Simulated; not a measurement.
# TeAs2, r2SCAN: a self-consistent calculation at fixed positions

Program: an electronic-structure code (development build), plane waves with its own PAW datasets. The cell is a known structure type with other elements put in, at an estimated volume. It was generated, and needn't be a real material.

## Input

Lengths are in Å, energies in eV and positions fractional. Keys for the starting density, mixing and convergence are left out.

```yaml
crystal:
  lattice:
    - [1.822104, 3.155972, 0.0]
    - [-1.822104, 3.155972, 0.0]
    - [0.0, 0.0, 5.903087]
  atoms:
    - { symbol: Te, position: [0.0, 0.0, 0.0] }
    - { symbol: As, position: [0.3333, 0.3334, 0.25] }
    - { symbol: As, position: [0.3334, 0.3333, 0.75] }
kpoints:
  mp_grid: { grid: [6, 6, 3], shift: [0.0, 0.0, 0.5] }
magnetization:
  spin_polarized: false
scf:
  occupations: { method: fermi_dirac, width: 0.0259 }
  lower_state_search: "off"
hamiltonian:
  pseudopotentials: { kind: paw }
  xc: r2scan
basis:
  ecutwfc: 500
```

## Result

- Free energy: -16720.2412 eV per cell, -5573.4137 eV per atom (its zero depends on the PAW datasets)
- Energy extrapolated to zero smearing: -16720.2393 eV per cell
- Valence electrons: 46
- k-points at the start of the run: 34
- Spin: not polarised

Electrons near each atom are the smooth valence density's integral over a sphere (radii in Å: Te 1.40, As 1.40). The spheres may overlap, only waves up to 11 Å⁻¹ are summed, and the values aren't ionic charges.

| Atom | Electrons |
|---|---|
| Te 1 | 14.43 |
| As 2 | 14.20 |
| As 3 | 14.20 |

Long-wave Fourier components of the smooth valence density, as its integral over the cell times exp(-iG·r), in electrons:

| h k l | d, Å | Re | Im |
|---|---|---|---|
| 0 0 1 | 5.903 | 13.5 | 0.00 |
| 0 1 0 | 3.156 | -0.65 | -18.0 |
| 1 0 0 | 3.156 | -0.65 | -18.0 |
| 1 1 0 | 3.156 | -0.64 | 18.0 |
| 0 0 2 | 2.951 | -10.8 | 0.00 |
| 0 1 1 | 2.783 | 8.72 | -0.06 |
| 0 1 -1 | 2.783 | 8.71 | -0.07 |
| 1 0 1 | 2.783 | 8.71 | -0.07 |
| 1 0 -1 | 2.783 | 8.72 | -0.06 |
| 1 1 1 | 2.783 | 8.72 | 0.07 |
| 1 1 -1 | 2.783 | 8.72 | 0.07 |
| 0 1 2 | 2.156 | 14.3 | 13.3 |
| 0 1 -2 | 2.156 | 14.3 | 13.3 |
| 1 0 2 | 2.156 | 14.3 | 13.3 |

This state isn't known to be the ground state.
